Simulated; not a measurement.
# Cs2Gd2S4, PBE: a self-consistent calculation at fixed positions

Program: an electronic-structure code (development build), plane waves with its own PAW datasets. The cell matches entry 4004082 of the Crystallography Open Database, at 0.979 times its volume per atom.

## Input

Lengths are in Å, energies in eV and positions fractional. Keys for the starting density, mixing and convergence are left out.

```yaml
crystal:
  lattice:
    - [4.08557103, 0.0, 0.0]
    - [-2.04278551, 3.53820574, 0.0]
    - [0.0, 0.0, 15.90010272]
  atoms:
    - { symbol: Cs, position: [0.33333, 0.66667, 0.25] }
    - { symbol: Cs, position: [0.66666, 0.33333, 0.75] }
    - { symbol: Gd, position: [0.0, 0.0, 0.0], spin: 7.0 }
    - { symbol: Gd, position: [0.0, 0.0, 0.5], spin: -7.0 }
    - { symbol: S, position: [0.33333, 0.66667, 0.5996] }
    - { symbol: S, position: [0.66666, 0.33333, 0.0996] }
    - { symbol: S, position: [0.33333, 0.66667, 0.9004] }
    - { symbol: S, position: [0.66667, 0.33334, 0.4004] }
kpoints:
  mp_grid: { grid: [5, 5, 2], shift: [0.0, 0.0, 0.5] }
magnetization:
  spin_polarized: true
scf:
  occupations: { method: fermi_dirac }
hamiltonian:
  pseudopotentials: { kind: paw }
  xc: pbe
basis:
  ecutwfc: 420
```

## Result

- Free energy: -33628.7774 eV per cell, -4203.5972 eV per atom (its zero depends on the PAW datasets)
- Energy extrapolated to zero smearing: -33628.7772 eV per cell
- Valence electrons: 78
- k-points at the start of the run: 7
- Spin: collinear
- Total spin moment of the cell: about 0.0 μB

Electrons near each atom are the smooth valence density's integral over a sphere (radii in Å: Cs 1.40, Gd 1.40, S 1.32). The spheres may overlap, only waves up to 11 Å⁻¹ are summed, and the values aren't ionic charges. The spin moments are the program's own, from other spheres that don't overlap.

| Atom | Electrons | Spin moment, μB |
|---|---|---|
| Cs 1 | 6.73 | 0.00 |
| Cs 2 | 6.73 | 0.00 |
| Gd 3 | 15.61 | 6.91 |
| Gd 4 | 15.61 | -6.91 |
| S 5 | 5.36 | 0.01 |
| S 6 | 5.36 | -0.01 |
| S 7 | 5.36 | -0.01 |
| S 8 | 5.36 | 0.01 |

Long-wave Fourier components of the smooth valence density, as the integral over the cell of the density times exp(-iG·r), in electrons:

| h k l | d, Å | Re | Im |
|---|---|---|---|
| 0 0 2 | 7.950 | 24.4 | 0.00 |
| 0 0 4 | 3.975 | 21.9 | 0.00 |
| 0 1 0 | 3.538 | 12.5 | 0.00 |
| 1 0 0 | 3.538 | 12.5 | 0.00 |
| 1 -1 0 | 3.538 | 12.5 | 0.00 |
| 0 1 1 | 3.454 | -0.09 | 0.00 |
| 0 1 -1 | 3.454 | 0.09 | 0.00 |
| 1 0 1 | 3.454 | 0.09 | 0.00 |
| 1 0 -1 | 3.454 | -0.09 | 0.00 |
| 1 -1 1 | 3.454 | -0.09 | 0.00 |
| 1 -1 -1 | 3.454 | 0.09 | 0.00 |
| 0 1 2 | 3.232 | 23.6 | 0.00 |
| 0 1 -2 | 3.232 | 23.6 | 0.00 |
| 1 0 2 | 3.232 | 23.6 | 0.00 |

This state isn't known to be the ground state.
